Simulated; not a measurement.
# K4Ag2S8Nb2, PBE: a self-consistent calculation at fixed positions

Program: an electronic-structure code (development build), plane waves with its own PAW datasets. The cell is strained, with displaced atoms. It was generated, and needn't be a real material.

## Input

Lengths are in Å, energies in eV and positions fractional. Keys for the starting density, mixing and convergence are left out.

```yaml
crystal:
  lattice:
    - [-5.891954, -0.064788, 0.046186]
    - [2.857538, 0.367392, 10.75217]
    - [3.018298, 6.648772, 0.172196]
  atoms:
    - { symbol: K, position: [0.546376, 0.102195, 0.744152] }
    - { symbol: K, position: [0.190036, 0.39715, 0.748507] }
    - { symbol: K, position: [0.442407, 0.875967, 0.256803] }
    - { symbol: K, position: [0.795648, 0.609221, 0.254435] }
    - { symbol: Ag, position: [0.86314, 0.752433, 0.749736] }
    - { symbol: Ag, position: [0.126145, 0.245951, 0.24054] }
    - { symbol: S, position: [0.250871, 0.140078, 0.040503] }
    - { symbol: S, position: [0.884598, 0.13428, 0.45098] }
    - { symbol: S, position: [0.566903, 0.366904, 0.446089] }
    - { symbol: S, position: [0.794609, 0.367159, 0.048932] }
    - { symbol: S, position: [0.732574, 0.868995, 0.947491] }
    - { symbol: S, position: [0.121699, 0.866893, 0.532234] }
    - { symbol: S, position: [0.436008, 0.635872, 0.536232] }
    - { symbol: S, position: [0.19979, 0.633929, 0.965037] }
    - { symbol: Nb, position: [0.389087, 0.753742, 0.747668] }
    - { symbol: Nb, position: [0.613297, 0.263669, 0.242789] }
kpoints:
  mp_grid: { grid: [4, 2, 3], shift: [0.0, 0.5, 0.5] }
magnetization:
  spin_polarized: false
scf:
  occupations: { method: fermi_dirac }
  lower_state_search: "off"
hamiltonian:
  pseudopotentials: { kind: paw }
  xc: pbe
basis:
  ecutwfc: 420
```

## Result

- Free energy: -37668.2314 eV per cell, -2354.2645 eV per atom (its zero depends on the PAW datasets)
- Energy extrapolated to zero smearing: -37668.2314 eV per cell
- Valence electrons: 148
- k-points at the start of the run: 12
- Spin: not polarised

Electrons near each atom are the smooth valence density's integral over a sphere (radii in Å: K 1.40, Ag 1.40, S 1.32, Nb 1.40). The spheres may overlap, only waves up to 11 Å⁻¹ are summed, and the values aren't ionic charges.

| Atom | Electrons |
|---|---|
| K 1 | 7.83 |
| K 2 | 7.83 |
| K 3 | 7.83 |
| K 4 | 7.83 |
| Ag 5 | 18.17 |
| Ag 6 | 18.23 |
| S 7 | 5.45 |
| S 8 | 5.39 |
| S 9 | 5.55 |
| S 10 | 5.57 |
| S 11 | 5.54 |
| S 12 | 5.47 |
| S 13 | 5.41 |
| S 14 | 5.37 |
| Nb 15 | 11.87 |
| Nb 16 | 12.01 |

Long-wave Fourier components of the smooth valence density, as its integral over the cell times exp(-iG·r), in electrons:

| h k l | d, Å | Re | Im |
|---|---|---|---|
| 0 1 0 | 10.760 | -0.59 | 0.99 |
| 0 0 1 | 6.606 | 0.39 | -1.11 |
| 0 1 1 | 5.789 | -44.5 | -0.13 |
| 0 1 -1 | 5.483 | 42.7 | -4.17 |
| 0 2 0 | 5.380 | -52.2 | 2.06 |
| 1 -1 -1 | 5.273 | 1.80 | 1.45 |
| 1 0 -1 | 5.250 | 4.41 | 0.15 |
| 1 0 0 | 5.227 | -1.61 | 0.54 |
| 1 -1 0 | 5.130 | 4.34 | 1.22 |
| 1 1 0 | 4.365 | -13.8 | -3.07 |
| 1 -2 -1 | 4.347 | -16.2 | 2.58 |
| 1 1 -1 | 4.308 | 11.1 | 4.52 |
| 0 2 1 | 4.301 | -1.37 | 2.25 |
| 1 -2 0 | 4.201 | -8.37 | 1.94 |

This state isn't known to be the ground state.
